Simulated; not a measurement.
# Mn2P2, PBE +U: a self-consistent calculation at fixed positions

Program: an electronic-structure code (development build), plane waves with its own PAW datasets. The cell is a known structure type with other elements put in, at an estimated volume. It was generated, and needn't be a real material.

## Input

Lengths are in Å, energies in eV and positions fractional. Keys for the starting density, mixing and convergence are left out.

```yaml
crystal:
  lattice:
    - [4.94415846, 2.47207923, 2.47207923]
    - [2.47207923, 4.94415846, 2.47207923]
    - [2.47207923, 2.47207923, 4.94415846]
  atoms:
    - { symbol: Mn, position: [0.0, 0.0, 0.0], spin: 4.0 }
    - { symbol: Mn, position: [0.5, 0.5, 0.5], spin: 4.0 }
    - { symbol: P, position: [0.25, 0.25, 0.25] }
    - { symbol: P, position: [0.75, 0.75, 0.75] }
kpoints:
  mp_grid: { grid: [6, 6, 6], shift: [0.5, 0.5, 0.5] }
magnetization:
  spin_polarized: true
scf:
  occupations: { method: gaussian, width: 0.0135 }
hamiltonian:
  pseudopotentials: { kind: paw }
  xc: pbe
  hubbard:
    projectors: all-electron-ortho-atomic
    sites: [{ species: Mn, l: d, u_eff: 3.89 }]
basis:
  ecutwfc: 420
```

## Result

- Free energy: -9306.3706 eV per cell, -2326.5927 eV per atom (its zero depends on the PAW datasets)
- Energy extrapolated to zero smearing: -9306.3706 eV per cell
- Valence electrons: 40
- k-points at the start of the run: 28
- Spin: collinear
- Total spin moment of the cell: about 8.0 μB

Electrons near each atom are the smooth valence density's integral over a sphere (radii in Å: Mn 1.40, P 1.39). The spheres may overlap, only waves up to 11 Å⁻¹ are summed, and the values aren't ionic charges. The spin moments are the program's own, from other spheres that don't overlap.

| Atom | Electrons | Spin moment, μB |
|---|---|---|
| Mn 1 | 14.38 | 3.96 |
| Mn 2 | 14.38 | 3.96 |
| P 3 | 4.79 | -0.20 |
| P 4 | 4.79 | -0.20 |

Long-wave Fourier components of the smooth valence density, as the integral over the cell of the density times exp(-iG·r), in electrons:

| h k l | d, Å | Re | Im |
|---|---|---|---|
| 0 1 1 | 2.854 | 16.8 | 0.00 |
| 1 0 1 | 2.854 | 16.8 | 0.00 |
| 1 1 0 | 2.854 | 16.8 | 0.00 |
| 2 2 2 | 2.854 | 16.8 | 0.00 |
| 1 2 1 | 2.472 | 20.1 | 0.00 |
| 1 1 2 | 2.472 | 20.1 | 0.00 |
| 2 1 1 | 2.472 | 20.1 | 0.00 |
| 3 3 2 | 1.748 | 12.9 | 0.00 |
| 1 0 -1 | 1.748 | 12.9 | 0.00 |
| 1 -1 0 | 1.748 | 12.9 | 0.00 |
| 3 2 3 | 1.748 | 12.9 | 0.00 |
| 0 1 -1 | 1.748 | 12.9 | 0.00 |
| 2 3 3 | 1.748 | 12.9 | 0.00 |
| 1 2 3 | 1.491 | 10.8 | 0.00 |

This state isn't known to be the ground state.
